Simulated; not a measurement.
# RbNbO3, r2SCAN: a self-consistent calculation at fixed positions

Program: an electronic-structure code (development build), plane waves with its own PAW datasets. The cell is a known structure type with other elements put in, at an estimated volume. It was generated, and needn't be a real material.

## Input

Lengths are in Å, energies in eV and positions fractional. Keys for the starting density, mixing and convergence are left out.

```yaml
crystal:
  lattice:
    - [4.117789, 0.0, 0.0]
    - [0.0, 4.059242, 0.0]
    - [-0.007219, 0.0, 4.088292]
  atoms:
    - { symbol: Rb, position: [0.9, 0.0, 0.8983] }
    - { symbol: Nb, position: [0.416, 0.5, 0.3803] }
    - { symbol: O, position: [0.3733, 0.0, 0.393] }
    - { symbol: O, position: [0.3821, 0.5, 0.896] }
    - { symbol: O, position: [0.8769, 0.5, 0.397] }
kpoints:
  mp_grid: { grid: [5, 5, 5], shift: [0.5, 0.0, 0.0] }
magnetization:
  spin_polarized: false
scf:
  occupations: { method: fermi_dirac, width: 0.0611 }
  lower_state_search: "off"
hamiltonian:
  pseudopotentials: { kind: paw }
  xc: r2scan
basis:
  ecutwfc: 500
```

## Result

- Free energy: -9552.9848 eV per cell, -1910.5970 eV per atom (its zero depends on the PAW datasets)
- Energy extrapolated to zero smearing: -9552.9848 eV per cell
- Valence electrons: 40
- k-points at the start of the run: 39
- Spin: not polarised

Electrons near each atom are the smooth valence density's integral over a sphere (radii in Å: Rb 1.40, Nb 1.40, O 0.95). The spheres may overlap, only waves up to 11 Å⁻¹ are summed, and the values aren't ionic charges.

| Atom | Electrons |
|---|---|
| Rb 1 | 7.57 |
| Nb 2 | 11.67 |
| O 3 | 5.75 |
| O 4 | 5.74 |
| O 5 | 5.75 |

Long-wave Fourier components of the smooth valence density, as the integral over the cell of the density times exp(-iG·r), in electrons:

| h k l | d, Å | Re | Im |
|---|---|---|---|
| 1 0 0 | 4.118 | -6.56 | -4.52 |
| 0 0 1 | 4.088 | -5.71 | -5.64 |
| 0 1 0 | 4.059 | -7.98 | 0.00 |
| 1 0 -1 | 2.904 | 5.75 | -1.91 |
| 1 0 1 | 2.899 | 2.04 | 5.51 |
| 1 1 0 | 2.891 | 5.69 | 2.20 |
| 1 -1 0 | 2.891 | 5.69 | 2.20 |
| 0 1 1 | 2.881 | 4.29 | 3.88 |
| 0 1 -1 | 2.881 | 4.29 | -3.88 |
| 1 1 -1 | 2.362 | 9.13 | 2.36 |
| 1 -1 -1 | 2.362 | 9.13 | 2.36 |
| 1 1 1 | 2.359 | 1.00 | 9.03 |
| 1 -1 1 | 2.359 | 1.00 | 9.03 |
| 2 0 0 | 2.059 | 2.79 | 14.8 |

This state isn't known to be the ground state.
